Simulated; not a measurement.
# K2La2O4, r2SCAN: a self-consistent calculation at fixed positions

Program: an electronic-structure code (development build), plane waves with its own PAW datasets. The cell is a slab in vacuum. It was generated, and needn't be a real material.

## Input

Lengths are in Å, energies in eV and positions fractional. Keys for the starting density, mixing and convergence are left out.

```yaml
crystal:
  lattice:
    - [3.687938, 0.0, 0.0]
    - [-1.844178, -6.302573, 0.0]
    - [0.0, 0.0, 22.48356789]
  atoms:
    - { symbol: K, position: [0.798255, 0.022819, 0.41259522] }
    - { symbol: K, position: [0.392153, 0.120655, 0.55008335] }
    - { symbol: La, position: [0.124437, 0.580065, 0.48547221] }
    - { symbol: La, position: [0.615171, 0.663354, 0.62194612] }
    - { symbol: O, position: [0.172172, 0.72918, 0.37805388] }
    - { symbol: O, position: [0.708226, 0.819712, 0.51359292] }
    - { symbol: O, position: [0.506053, 0.328888, 0.43808634] }
    - { symbol: O, position: [0.996969, 0.424811, 0.5833651] }
kpoints:
  mp_grid: { grid: [5, 3, 1], shift: [0.0, 0.5, 0.0] }
magnetization:
  spin_polarized: false
scf:
  occupations: { method: fermi_dirac }
  lower_state_search: "off"
hamiltonian:
  pseudopotentials: { kind: paw }
  xc: r2scan
efield:
  axis: 3
  dipole_correction: true
basis:
  ecutwfc: 500
```

## Result

- Free energy: -17890.8954 eV per cell, -2236.3619 eV per atom (its zero depends on the PAW datasets)
- Energy extrapolated to zero smearing: -17890.7356 eV per cell
- Valence electrons: 64
- k-points at the start of the run: 8
- Spin: not polarised

Electrons near each atom are the smooth valence density's integral over a sphere (radii in Å: K 1.40, La 1.40, O 0.95). The spheres may overlap, only waves up to 11 Å⁻¹ are summed, and the values aren't ionic charges.

| Atom | Electrons |
|---|---|
| K 1 | 7.89 |
| K 2 | 7.90 |
| La 3 | 8.20 |
| La 4 | 8.13 |
| O 5 | 5.33 |
| O 6 | 5.63 |
| O 7 | 5.49 |
| O 8 | 5.62 |

Long-wave Fourier components of the smooth valence density, as the integral over the cell of the density times exp(-iG·r), in electrons:

| h k l | d, Å | Re | Im |
|---|---|---|---|
| 0 0 1 | 22.484 | -55.4 | 1.52 |
| 0 0 2 | 11.242 | 34.2 | -1.50 |
| 0 0 3 | 7.495 | -10.8 | 0.32 |
| 0 1 0 | 6.303 | -4.83 | 8.03 |
| 0 1 1 | 6.069 | 3.28 | -10.5 |
| 0 1 -1 | 6.069 | 4.32 | -0.32 |
| 0 0 4 | 5.621 | -5.52 | 0.41 |
| 0 1 2 | 5.497 | -0.99 | 7.02 |
| 0 1 -2 | 5.497 | -1.89 | -7.51 |
| 0 1 3 | 4.824 | -0.63 | -1.11 |
| 0 1 -3 | 4.824 | -0.64 | 9.41 |
| 0 0 5 | 4.497 | 11.3 | 0.29 |
| 0 1 4 | 4.195 | 0.94 | -2.84 |
| 0 1 -4 | 4.195 | 1.25 | -2.74 |

This state isn't known to be the ground state.
